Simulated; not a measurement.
# IrF6Ba, PBE: a self-consistent calculation at fixed positions

Program: an electronic-structure code (development build), plane waves with its own PAW datasets. The cell is a slab in vacuum. It was generated, and needn't be a real material.

## Input

Lengths are in Å, energies in eV and positions fractional. Keys for the starting density, mixing and convergence are left out.

```yaml
crystal:
  lattice:
    - [5.065833, 0.0, 0.0]
    - [-0.789349, 4.880227, 0.0]
    - [0.0, 0.0, 22.15177001]
  atoms:
    - { symbol: Ir, position: [0.910433, 0.90454, 0.47708093] }
    - { symbol: F, position: [0.788324, 0.067777, 0.54939576] }
    - { symbol: F, position: [0.183951, 0.785721, 0.5333482] }
    - { symbol: F, position: [0.166808, 0.253091, 0.46220357] }
    - { symbol: F, position: [0.046752, 0.743035, 0.40445782] }
    - { symbol: F, position: [0.638096, 0.027402, 0.42625447] }
    - { symbol: F, position: [0.676851, 0.564605, 0.48974852] }
    - { symbol: Ba, position: [0.312316, 0.289486, 0.59554218] }
kpoints:
  mp_grid: { grid: [4, 4, 1], shift: [0.5, 0.5, 0.0] }
magnetization:
  spin_polarized: false
scf:
  occupations: { method: fermi_dirac }
hamiltonian:
  pseudopotentials: { kind: paw }
  xc: pbe
basis:
  ecutwfc: 420
efield:
  axis: 3
  dipole_correction: true
```

## Result

- Free energy: -22732.9927 eV per cell, -2841.6241 eV per atom (its zero depends on the PAW datasets)
- Energy extrapolated to zero smearing: -22732.8223 eV per cell
- Valence electrons: 69
- k-points at the start of the run: 8
- Spin: not polarised

Electrons near each atom are the smooth valence density's integral over a sphere (radii in Å: Ir 1.40, F 0.96, Ba 1.40). The spheres may overlap, only waves up to 11 Å⁻¹ are summed, and the values aren't ionic charges.

| Atom | Electrons |
|---|---|
| Ir 1 | 16.29 |
| F 2 | 6.73 |
| F 3 | 6.69 |
| F 4 | 6.62 |
| F 5 | 6.58 |
| F 6 | 6.60 |
| F 7 | 6.68 |
| Ba 8 | 7.23 |

Long-wave Fourier components of the smooth valence density, as its integral over the cell times exp(-iG·r), in electrons:

| h k l | d, Å | Re | Im |
|---|---|---|---|
| 0 0 1 | 22.152 | -63.8 | -2.70 |
| 0 0 2 | 11.076 | 50.2 | 5.70 |
| 0 0 3 | 7.384 | -33.0 | -8.32 |
| 0 0 4 | 5.538 | 16.9 | 9.54 |
| 1 0 0 | 5.001 | 15.4 | 4.99 |
| 0 1 0 | 4.880 | 16.7 | 6.59 |
| 1 0 1 | 4.878 | -11.1 | -9.72 |
| 1 0 -1 | 4.878 | -18.5 | -1.64 |
| 0 1 1 | 4.766 | -10.3 | -9.17 |
| 0 1 -1 | 4.766 | -21.4 | -4.20 |
| 1 0 2 | 4.558 | 6.89 | 13.9 |
| 1 0 -2 | 4.558 | 19.0 | 0.70 |
| 0 1 2 | 4.466 | 4.72 | 11.0 |
| 0 1 -2 | 4.466 | 21.8 | 2.70 |

This state isn't known to be the ground state.
